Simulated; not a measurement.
# Ru2Se6, PBE: a self-consistent calculation at fixed positions

Program: an electronic-structure code (development build), plane waves with its own PAW datasets. The cell is a known structure type with other elements put in, at an estimated volume. It was generated, and needn't be a real material.

## Input

Lengths are in Å, energies in eV and positions fractional. Keys for the starting density, mixing and convergence are left out.

```yaml
crystal:
  lattice:
    - [6.13599, 0.0, 0.0]
    - [-3.067995, 5.313925, 0.0]
    - [-3.067995, 1.771304, 5.16308]
  atoms:
    - { symbol: Ru, position: [0.0, 0.0, 0.0] }
    - { symbol: Ru, position: [0.5, 0.5, 0.5] }
    - { symbol: Se, position: [0.6775, 0.75, 0.75] }
    - { symbol: Se, position: [0.25, 0.1775, 0.75] }
    - { symbol: Se, position: [0.8225, 0.3225, 0.75] }
    - { symbol: Se, position: [0.3225, 0.25, 0.25] }
    - { symbol: Se, position: [0.75, 0.8225, 0.25] }
    - { symbol: Se, position: [0.1775, 0.6775, 0.25] }
kpoints:
  mp_grid: { grid: [4, 4, 4], shift: [0.0, 0.0, 0.5] }
magnetization:
  spin_polarized: false
scf:
  occupations: { method: fermi_dirac }
  lower_state_search: "off"
hamiltonian:
  pseudopotentials: { kind: paw }
  xc: pbe
basis:
  ecutwfc: 420
```

## Result

- Free energy: -44564.2191 eV per cell, -5570.5274 eV per atom (its zero depends on the PAW datasets)
- Energy extrapolated to zero smearing: -44564.0599 eV per cell
- Valence electrons: 128
- k-points at the start of the run: 10
- Spin: not polarised

Electrons near each atom are the smooth valence density's integral over a sphere (radii in Å: Ru 1.40, Se 1.40). The spheres may overlap, only waves up to 11 Å⁻¹ are summed, and the values aren't ionic charges.

| Atom | Electrons |
|---|---|
| Ru 1 | 16.31 |
| Ru 2 | 16.31 |
| Se 3 | 15.38 |
| Se 4 | 15.38 |
| Se 5 | 15.38 |
| Se 6 | 15.38 |
| Se 7 | 15.38 |
| Se 8 | 15.38 |

Long-wave Fourier components of the smooth valence density, as its integral over the cell times exp(-iG·r), in electrons:

| h k l | d, Å | Re | Im |
|---|---|---|---|
| 0 1 1 | 4.382 | 45.5 | 0.00 |
| 1 0 -1 | 4.382 | 45.5 | 0.00 |
| 1 -1 0 | 4.382 | 45.5 | 0.00 |
| 0 1 -1 | 3.130 | 2.38 | 0.00 |
| 1 0 1 | 3.130 | 2.38 | 0.00 |
| 1 -1 -2 | 3.130 | 2.38 | 0.00 |
| 1 1 0 | 3.068 | -6.36 | 0.00 |
| 1 -2 -1 | 3.068 | -6.36 | 0.00 |
| 2 -1 -1 | 3.068 | -6.36 | 0.00 |
| 1 1 1 | 2.638 | 33.1 | 0.00 |
| 1 1 -1 | 2.638 | -33.1 | 0.00 |
| 1 -2 0 | 2.638 | 33.1 | 0.00 |
| 1 -2 -2 | 2.638 | -33.1 | 0.00 |
| 2 -1 0 | 2.638 | -33.1 | 0.00 |

This state isn't known to be the ground state.
